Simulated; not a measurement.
# Ti3Co3Sn3, r2SCAN +U: a self-consistent calculation at fixed positions

Program: an electronic-structure code (development build), plane waves with its own PAW datasets. The cell is a slab in vacuum. It was generated, and needn't be a real material.

## Input

Lengths are in Å, energies in eV and positions fractional. Keys for the starting density, mixing and convergence are left out.

```yaml
crystal:
  lattice:
    - [4.258642, 0.0, 0.0]
    - [2.123942, -3.691927, 0.0]
    - [0.0, 0.0, 26.63840153]
  atoms:
    - { symbol: Ti, position: [0.341885, 0.235718, 0.31908822] }
    - { symbol: Ti, position: [0.648864, 0.634351, 0.45436847] }
    - { symbol: Ti, position: [0.992247, 0.967693, 0.58110275] }
    - { symbol: Co, position: [0.250011, 0.317076, 0.41520933] }
    - { symbol: Co, position: [0.667213, 0.659078, 0.56160871] }
    - { symbol: Co, position: [0.936289, 0.957717, 0.68091179] }
    - { symbol: Sn, position: [0.661693, 0.614884, 0.35455872] }
    - { symbol: Sn, position: [0.963898, 0.96527, 0.49541579] }
    - { symbol: Sn, position: [0.346044, 0.307441, 0.61759676] }
kpoints:
  mp_grid: { grid: [5, 5, 1], shift: [0.5, 0.5, 0.0] }
magnetization:
  spin_polarized: false
scf:
  occupations: { method: methfessel_paxton, width: 0.0336 }
  lower_state_search: "off"
hamiltonian:
  pseudopotentials: { kind: paw }
  xc: r2scan
  hubbard:
    projectors: all-electron-ortho-atomic
    sites:
      - { species: Co, l: d, u_eff: 3.82 }
      - { species: Ti, l: d, u_eff: 2.05 }
efield:
  axis: 3
  dipole_correction: true
basis:
  ecutwfc: 500
```

## Result

- Free energy: -41000.2873 eV per cell, -4555.5875 eV per atom (its zero depends on the PAW datasets)
- Energy extrapolated to zero smearing: -41000.2875 eV per cell
- Valence electrons: 129
- k-points at the start of the run: 13
- Spin: not polarised

Electrons near each atom are the smooth valence density's integral over a sphere (radii in Å: Ti 1.40, Co 1.39, Sn 1.40). The spheres may overlap, only waves up to 11 Å⁻¹ are summed, and the values aren't ionic charges.

| Atom | Electrons |
|---|---|
| Ti 1 | 10.74 |
| Ti 2 | 10.88 |
| Ti 3 | 11.38 |
| Co 4 | 16.54 |
| Co 5 | 16.72 |
| Co 6 | 16.03 |
| Sn 7 | 12.61 |
| Sn 8 | 12.66 |
| Sn 9 | 12.45 |

Eigenvalues of the Hubbard occupation matrices (for one spin):

- Ti 1 3d: 0.09 0.11 0.17 0.39 0.62
- Ti 2 3d: 0.13 0.14 0.35 0.38 0.42
- Ti 3 3d: 0.17 0.18 0.36 0.37 0.42
- Co 4 3d: 0.41 0.85 0.86 0.92 0.94
- Co 5 3d: 0.51 0.79 0.89 0.91 0.92
- Co 6 3d: 0.11 0.94 0.95 0.98 0.99

Long-wave Fourier components of the smooth valence density, as its integral over the cell times exp(-iG·r), in electrons:

| h k l | d, Å | Re | Im |
|---|---|---|---|
| 0 0 1 | 26.638 | -96.9 | 2.75 |
| 0 0 2 | 13.319 | 29.0 | -4.13 |
| 0 0 3 | 8.880 | 19.6 | 4.18 |
| 0 0 4 | 6.660 | -23.7 | -4.01 |
| 0 0 5 | 5.328 | 5.29 | 3.75 |
| 0 0 6 | 4.440 | 0.43 | -1.55 |
| 0 0 7 | 3.805 | 14.2 | -4.02 |
| 0 1 0 | 3.692 | 2.32 | 1.90 |
| 1 0 0 | 3.691 | 3.65 | 6.29 |
| 1 1 0 | 3.687 | -7.57 | 2.19 |
| 0 1 1 | 3.657 | -7.77 | 15.3 |
| 0 1 -1 | 3.657 | 10.9 | -24.8 |
| 1 0 1 | 3.656 | -11.1 | 11.7 |
| 1 0 -1 | 3.656 | 7.29 | -25.0 |

A later search on this cell and these settings reached a state 2.6 meV per atom lower, so the state above isn't the ground state.
